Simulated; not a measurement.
# Au2Si2Rh, PBE: a self-consistent calculation at fixed positions

Program: an electronic-structure code (development build), plane waves with its own PAW datasets. The cell is a known structure type with other elements put in, at an estimated volume. It was generated, and needn't be a real material.

## Input

Lengths are in Å, energies in eV and positions fractional. Keys for the starting density, mixing and convergence are left out.

```yaml
crystal:
  lattice:
    - [0.0, 4.078341, 0.0]
    - [4.078341, 0.0, 0.0]
    - [2.039171, 2.039171, -4.826886]
  atoms:
    - { symbol: Au, position: [0.75, 0.25, 0.5] }
    - { symbol: Au, position: [0.25, 0.75, 0.5] }
    - { symbol: Si, position: [0.39, 0.39, 0.22] }
    - { symbol: Si, position: [0.61, 0.61, 0.78] }
    - { symbol: Rh, position: [0.0, 0.0, 0.0] }
kpoints:
  mp_grid: { grid: [5, 5, 4], shift: [0.5, 0.5, 0.0] }
magnetization:
  spin_polarized: false
scf:
  occupations: { method: fermi_dirac }
  lower_state_search: "off"
hamiltonian:
  pseudopotentials: { kind: paw }
  xc: pbe
basis:
  ecutwfc: 420
```

## Result

- Free energy: -33971.5544 eV per cell, -6794.3109 eV per atom (its zero depends on the PAW datasets)
- Energy extrapolated to zero smearing: -33971.5115 eV per cell
- Valence electrons: 63
- k-points at the start of the run: 33
- Spin: not polarised

Electrons near each atom are the smooth valence density's integral over a sphere (radii in Å: Au 1.40, Si 1.40, Rh 1.40). The spheres may overlap, only waves up to 11 Å⁻¹ are summed, and the values aren't ionic charges.

| Atom | Electrons |
|---|---|
| Au 1 | 18.17 |
| Au 2 | 18.17 |
| Si 3 | 3.90 |
| Si 4 | 3.90 |
| Rh 5 | 15.92 |

Long-wave Fourier components of the smooth valence density, as its integral over the cell times exp(-iG·r), in electrons:

| h k l | d, Å | Re | Im |
|---|---|---|---|
| 0 0 1 | 4.827 | -15.9 | 0.00 |
| 0 1 1 | 3.757 | 9.83 | 0.00 |
| 1 0 1 | 3.757 | 9.83 | 0.00 |
| 0 1 0 | 3.757 | 9.83 | 0.00 |
| 1 0 0 | 3.757 | 9.83 | 0.00 |
| 1 1 1 | 2.884 | -10.3 | 0.00 |
| 1 -1 0 | 2.884 | -10.3 | 0.00 |
| 0 1 2 | 2.526 | 9.55 | 0.00 |
| 0 1 -1 | 2.526 | 9.55 | 0.00 |
| 1 0 2 | 2.526 | 9.55 | 0.00 |
| 1 0 -1 | 2.526 | 9.55 | 0.00 |
| 1 1 0 | 2.476 | 28.2 | 0.00 |
| 1 1 2 | 2.476 | 28.2 | 0.00 |
| 1 -1 1 | 2.476 | 28.2 | 0.00 |

This state isn't known to be the ground state.
